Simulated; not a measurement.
# As2, PBE: a self-consistent calculation at fixed positions

Program: an electronic-structure code (development build), plane waves with its own PAW datasets. The system is an isolated atom, molecule or cluster in a periodic box.

## Input

Lengths are in Å, energies in eV and positions fractional. Keys for the starting density, mixing and convergence are left out.

```yaml
crystal:
  lattice:
    - [12.360332, 0.0, 0.0]
    - [0.0, 12.360332, 0.0]
    - [0.0, 0.0, 12.360332]
  atoms:
    - { symbol: As, position: [0.5, 0.5, 0.413614343], spin: 1.0 }
    - { symbol: As, position: [0.5, 0.5, 0.586385657], spin: 1.0 }
kpoints:
  mp_grid: { grid: [1, 1, 1], shift: [0.0, 0.0, 0.0] }
magnetization:
  spin_polarized: true
scf:
  occupations: { method: gaussian, width: 0.0371 }
hamiltonian:
  pseudopotentials: { kind: paw }
  xc: pbe
basis:
  ecutwfc: 420
```

## Result

- Free energy: -9710.5465 eV per cell, -4855.2732 eV per atom (its zero depends on the PAW datasets)
- Energy extrapolated to zero smearing: -9710.5465 eV per cell
- Valence electrons: 30
- k-points at the start of the run: 1
- Spin: collinear, with every site's spin moment under 0.01 μB

Electrons near each atom are the smooth valence density's integral over a sphere (radii in Å: As 1.40). The spheres may overlap, only waves up to 11 Å⁻¹ are summed, and the values aren't ionic charges.

| Atom | Electrons |
|---|---|
| As 1 | 13.95 |
| As 2 | 13.95 |

Long-wave Fourier components of the smooth valence density, as its integral over the cell times exp(-iG·r), in electrons:

| h k l | d, Å | Re | Im |
|---|---|---|---|
| 0 0 1 | 12.360 | -25.0 | 0.00 |
| 0 1 0 | 12.360 | -29.1 | 0.00 |
| 1 0 0 | 12.360 | -29.1 | 0.00 |
| 0 1 1 | 8.740 | 24.3 | 0.00 |
| 0 1 -1 | 8.740 | 24.3 | 0.00 |
| 1 0 1 | 8.740 | 24.3 | 0.00 |
| 1 0 -1 | 8.740 | 24.3 | 0.00 |
| 1 1 0 | 8.740 | 28.3 | 0.00 |
| 1 -1 0 | 8.740 | 28.3 | 0.00 |
| 1 1 1 | 7.136 | -23.6 | 0.00 |
| 1 1 -1 | 7.136 | -23.6 | 0.00 |
| 1 -1 1 | 7.136 | -23.6 | 0.00 |
| 1 -1 -1 | 7.136 | -23.6 | 0.00 |
| 0 0 2 | 6.180 | 12.6 | 0.00 |

This state isn't known to be the ground state.
